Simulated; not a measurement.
# O2H2, a composed functional: a self-consistent calculation at fixed positions

Program: an electronic-structure code (development build), plane waves with its own PAW datasets. The system is an isolated atom, molecule or cluster in a periodic box.

## Input

Lengths are in Å, energies in eV and positions fractional. Keys for the starting density, mixing and convergence are left out.

```yaml
crystal:
  lattice:
    - [8.590814, 0.0, 0.0]
    - [0.0, 8.810209, 0.0]
    - [0.0, 0.0, 9.902292]
  atoms:
    - { symbol: O, position: [0.461816755, 0.55973887, 0.452897288] }
    - { symbol: O, position: [0.451504657, 0.44026113, 0.538391292] }
    - { symbol: H, position: [0.548495343, 0.545309575, 0.391706575] }
    - { symbol: H, position: [0.535172509, 0.446289351, 0.608293425] }
kpoints:
  mp_grid: { grid: [1, 1, 1], shift: [0.0, 0.0, 0.0] }
magnetization:
  spin_polarized: false
scf:
  occupations: { method: gaussian, width: 0.0329 }
  lower_state_search: "off"
hamiltonian:
  pseudopotentials: { kind: paw }
  xc:
    exchange: { pbe: { weight: 1.0, kappa: 1.009, mu: 0.1637 } }
    correlation: lda
basis:
  ecutwfc: 420
```

## Result

- Free energy: -1171.5969 eV per cell, -292.8992 eV per atom (its zero depends on the PAW datasets)
- Energy extrapolated to zero smearing: -1171.5969 eV per cell
- Valence electrons: 14
- k-points at the start of the run: 1
- Spin: not polarised

Electrons near each atom are the smooth valence density's integral over a sphere (radii in Å: O 0.95, H 0.66). The spheres may overlap, only waves up to 11 Å⁻¹ are summed, and the values aren't ionic charges.

| Atom | Electrons |
|---|---|
| O 1 | 5.98 |
| O 2 | 5.95 |
| H 3 | 1.06 |
| H 4 | 0.98 |

Long-wave Fourier components of the smooth valence density, as its integral over the cell times exp(-iG·r), in electrons:

| h k l | d, Å | Re | Im |
|---|---|---|---|
| 0 0 1 | 9.902 | -12.8 | -0.32 |
| 0 1 0 | 8.810 | -12.4 | -0.03 |
| 1 0 0 | 8.591 | -12.8 | -2.92 |
| 0 1 1 | 6.582 | 12.7 | 0.34 |
| 0 1 -1 | 6.582 | 9.95 | -0.23 |
| 1 0 1 | 6.489 | 11.8 | 3.07 |
| 1 0 -1 | 6.489 | 11.7 | 2.44 |
| 1 1 0 | 6.151 | 11.3 | 2.58 |
| 1 -1 0 | 6.151 | 11.6 | 2.59 |
| 1 1 1 | 5.225 | -11.6 | -2.99 |
| 1 1 -1 | 5.225 | -8.97 | -1.93 |
| 1 -1 1 | 5.225 | -9.34 | -2.46 |
| 1 -1 -1 | 5.225 | -11.8 | -2.38 |
| 0 0 2 | 4.951 | 9.66 | 0.51 |

This state isn't known to be the ground state.
